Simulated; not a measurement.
# F4Ga, r2SCAN: a self-consistent calculation at fixed positions

Program: an electronic-structure code (development build), plane waves with its own PAW datasets. The system is an isolated atom, molecule or cluster in a periodic box.

## Input

Lengths are in Å, energies in eV and positions fractional. Keys for the starting density, mixing and convergence are left out.

```yaml
crystal:
  lattice:
    - [9.784894, 0.0, 0.0]
    - [0.0, 10.339544, 0.0]
    - [0.0, 0.0, 10.675093]
  atoms:
    - { symbol: F, position: [0.404719014, 0.539146672, 0.470940906] }
    - { symbol: Ga, position: [0.587701352, 0.520305018, 0.499104306] }
    - { symbol: F, position: [0.549154936, 0.383008427, 0.601704083] }
    - { symbol: F, position: [0.595280986, 0.409169221, 0.370969362] }
    - { symbol: F, position: [0.576298868, 0.616991573, 0.629030638] }
kpoints:
  mp_grid: { grid: [1, 1, 1], shift: [0.0, 0.0, 0.0] }
magnetization:
  spin_polarized: false
scf:
  occupations: { method: gaussian, width: 0.0176 }
  lower_state_search: "off"
hamiltonian:
  pseudopotentials: { kind: paw }
  xc: r2scan
basis:
  ecutwfc: 500
```

## Result

- Free energy: -7024.8299 eV per cell, -1404.9660 eV per atom (its zero depends on the PAW datasets)
- Energy extrapolated to zero smearing: -7024.8219 eV per cell
- Valence electrons: 41
- k-points at the start of the run: 1
- Spin: not polarised

Electrons near each atom are the smooth valence density's integral over a sphere (radii in Å: F 0.96, Ga 1.40). The spheres may overlap, only waves up to 11 Å⁻¹ are summed, and the values aren't ionic charges.

| Atom | Electrons |
|---|---|
| F 1 | 6.60 |
| Ga 2 | 13.55 |
| F 3 | 6.59 |
| F 4 | 6.65 |
| F 5 | 6.70 |

Long-wave Fourier components of the smooth valence density, as its integral over the cell times exp(-iG·r), in electrons:

| h k l | d, Å | Re | Im |
|---|---|---|---|
| 0 0 1 | 10.675 | -34.0 | 2.89 |
| 0 1 0 | 10.339 | -34.8 | -0.65 |
| 1 0 0 | 9.785 | -34.5 | 11.4 |
| 0 1 1 | 7.427 | 26.4 | -1.25 |
| 0 1 -1 | 7.427 | 32.4 | 1.30 |
| 1 0 1 | 7.213 | 27.2 | -11.7 |
| 1 0 -1 | 7.213 | 30.0 | -5.43 |
| 1 1 0 | 7.107 | 30.8 | -8.44 |
| 1 -1 0 | 7.107 | 27.6 | -9.98 |
| 1 1 1 | 5.916 | -22.7 | 6.03 |
| 1 1 -1 | 5.916 | -29.1 | 7.54 |
| 1 -1 1 | 5.916 | -24.7 | 11.3 |
| 1 -1 -1 | 5.916 | -22.0 | 3.27 |
| 0 0 2 | 5.338 | 18.1 | -3.89 |

This state isn't known to be the ground state.
